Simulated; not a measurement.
# Mn2Li4O6, a composed functional: a self-consistent calculation at fixed positions

Program: an electronic-structure code (development build), plane waves with its own PAW datasets. The cell matches entry 1514067 of the Crystallography Open Database, at 0.995 times its volume per atom.

## Input

Lengths are in Å, energies in eV and positions fractional. Keys for the starting density, mixing and convergence are left out.

```yaml
crystal:
  lattice:
    - [2.45442701, 4.24666242, 0.0]
    - [2.45442701, -4.24666242, 0.0]
    - [1.65921802, 0.0, -4.71868796]
  atoms:
    - { symbol: Mn, position: [0.1663, 0.8337, 0.0] }
    - { symbol: Mn, position: [0.8337, 0.1663, 0.0] }
    - { symbol: Li, position: [0.5, 0.5, 0.0] }
    - { symbol: Li, position: [0.0, 0.0, 0.5] }
    - { symbol: Li, position: [0.656, 0.344, 0.5] }
    - { symbol: Li, position: [0.344, 0.656, 0.5] }
    - { symbol: O, position: [0.2178, 0.2178, 0.7747] }
    - { symbol: O, position: [0.7822, 0.7822, 0.2253] }
    - { symbol: O, position: [0.5757, 0.9317, 0.7763] }
    - { symbol: O, position: [0.0683, 0.4243, 0.2237] }
    - { symbol: O, position: [0.4243, 0.0683, 0.2237] }
    - { symbol: O, position: [0.9317, 0.5757, 0.7763] }
kpoints:
  mp_grid: { grid: [5, 5, 4], shift: [0.0, 0.0, 0.5] }
magnetization:
  spin_polarized: false
scf:
  occupations: { method: methfessel_paxton, width: 0.0165 }
  lower_state_search: "off"
hamiltonian:
  pseudopotentials: { kind: paw }
  xc: { exchange: { rpbe: 0.79, b88: 0.21 }, correlation: lda }
basis:
  ecutwfc: 420
```

## Result

- Free energy: -12161.0081 eV per cell, -1013.4173 eV per atom (its zero depends on the PAW datasets)
- Energy extrapolated to zero smearing: -12161.0081 eV per cell
- Valence electrons: 78
- k-points at the start of the run: 30
- Spin: not polarised

Electrons near each atom are the smooth valence density's integral over a sphere (radii in Å: Mn 1.40, Li 1.40, O 0.95). The spheres may overlap, only waves up to 11 Å⁻¹ are summed, and the values aren't ionic charges.

| Atom | Electrons |
|---|---|
| Mn 1 | 15.99 |
| Mn 2 | 15.99 |
| Li 3 | 3.74 |
| Li 4 | 3.49 |
| Li 5 | 3.42 |
| Li 6 | 3.42 |
| O 7 | 5.79 |
| O 8 | 5.79 |
| O 9 | 5.77 |
| O 10 | 5.77 |
| O 11 | 5.77 |
| O 12 | 5.77 |

Long-wave Fourier components of the smooth valence density, as its integral over the cell times exp(-iG·r), in electrons:

| h k l | d, Å | Re | Im |
|---|---|---|---|
| 0 0 1 | 4.719 | 25.6 | 0.00 |
| 1 -1 0 | 4.247 | -11.7 | 0.00 |
| 0 1 0 | 4.066 | 11.8 | 0.00 |
| 1 0 0 | 4.066 | 11.8 | 0.00 |
| 0 1 1 | 3.650 | 10.9 | 0.00 |
| 1 0 1 | 3.650 | 10.9 | 0.00 |
| 1 -1 1 | 3.157 | -9.44 | 0.00 |
| 1 -1 -1 | 3.157 | -9.44 | 0.00 |
| 0 1 -1 | 2.714 | 7.44 | 0.00 |
| 1 0 -1 | 2.714 | 7.44 | 0.00 |
| 1 1 1 | 2.420 | 13.1 | 0.00 |
| 1 -2 0 | 2.416 | -13.3 | 0.00 |
| 2 -1 0 | 2.416 | -13.3 | 0.00 |
| 0 1 2 | 2.361 | 5.40 | 0.00 |

This state isn't known to be the ground state.
